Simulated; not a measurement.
# Lu4Ni2P4, a composed functional: a self-consistent calculation at fixed positions

Program: an electronic-structure code (development build), plane waves with its own PAW datasets. The cell is a known structure type with other elements put in, then strained and with its atoms displaced. It was generated, and needn't be a real material.

## Input

Lengths are in Å, energies in eV and positions fractional. Keys for the starting density, mixing and convergence are left out.

```yaml
crystal:
  lattice:
    - [5.988385, 0.073722, 0.001749]
    - [2.915953, -6.368874, -0.085206]
    - [-0.001536, -0.071195, -5.348627]
  atoms:
    - { symbol: Lu, position: [0.793082, 0.432641, 0.756787] }
    - { symbol: Lu, position: [0.212719, 0.577914, 0.241983] }
    - { symbol: Lu, position: [0.410395, 0.173452, 0.732342] }
    - { symbol: Lu, position: [0.577821, 0.836187, 0.246398] }
    - { symbol: Ni, position: [0.008605, 0.998242, 0.003319] }
    - { symbol: Ni, position: [0.008663, 0.999275, 0.506203] }
    - { symbol: P, position: [0.252418, 0.811819, 0.752477] }
    - { symbol: P, position: [0.72423, 0.196963, 0.24715] }
    - { symbol: P, position: [0.067815, 0.204394, 0.254139] }
    - { symbol: P, position: [0.930703, 0.805147, 0.750342] }
kpoints:
  mp_grid: { grid: [4, 3, 4], shift: [0.0, 0.0, 0.5] }
magnetization:
  spin_polarized: false
scf:
  occupations: { method: fermi_dirac }
  lower_state_search: "off"
hamiltonian:
  pseudopotentials: { kind: paw }
  xc:
    exchange: { pbe: { weight: 1.0, kappa: 0.935, mu: 0.1412 } }
    correlation: { pbe: { weight: 1.0, beta: 0.0816 } }
basis:
  ecutwfc: 420
```

## Result

- Free energy: -73040.5224 eV per cell, -7304.0522 eV per atom (its zero depends on the PAW datasets)
- Energy extrapolated to zero smearing: -73040.4072 eV per cell
- Valence electrons: 156
- k-points at the start of the run: 24
- Spin: not polarised

Electrons near each atom are the smooth valence density's integral over a sphere (radii in Å: Lu 1.40, Ni 1.38, P 1.39). The spheres may overlap, only waves up to 11 Å⁻¹ are summed, and the values aren't ionic charges.

| Atom | Electrons |
|---|---|
| Lu 1 | 22.72 |
| Lu 2 | 22.72 |
| Lu 3 | 22.72 |
| Lu 4 | 22.72 |
| Ni 5 | 18.68 |
| Ni 6 | 18.85 |
| P 7 | 5.65 |
| P 8 | 5.03 |
| P 9 | 5.21 |
| P 10 | 5.43 |

Long-wave Fourier components of the smooth valence density, as its integral over the cell times exp(-iG·r), in electrons:

| h k l | d, Å | Re | Im |
|---|---|---|---|
| 0 1 0 | 6.403 | 20.5 | 0.80 |
| 1 0 0 | 5.475 | 12.1 | -3.42 |
| 1 1 0 | 5.373 | 9.85 | -1.90 |
| 0 0 1 | 5.347 | 0.15 | 0.18 |
| 0 1 1 | 4.159 | 38.8 | 1.57 |
| 0 1 -1 | 4.051 | -43.4 | 3.72 |
| 1 0 -1 | 3.848 | 16.8 | -0.94 |
| 1 1 1 | 3.812 | 17.1 | -2.44 |
| 1 0 1 | 3.804 | -13.1 | 3.42 |
| 1 1 -1 | 3.769 | -13.2 | 0.45 |
| 1 -1 0 | 3.517 | 4.14 | -2.52 |
| 1 2 0 | 3.436 | 6.09 | 1.12 |
| 0 2 0 | 3.201 | 25.1 | 0.52 |
| 2 1 0 | 2.994 | 91.5 | -3.82 |

This state isn't known to be the ground state.
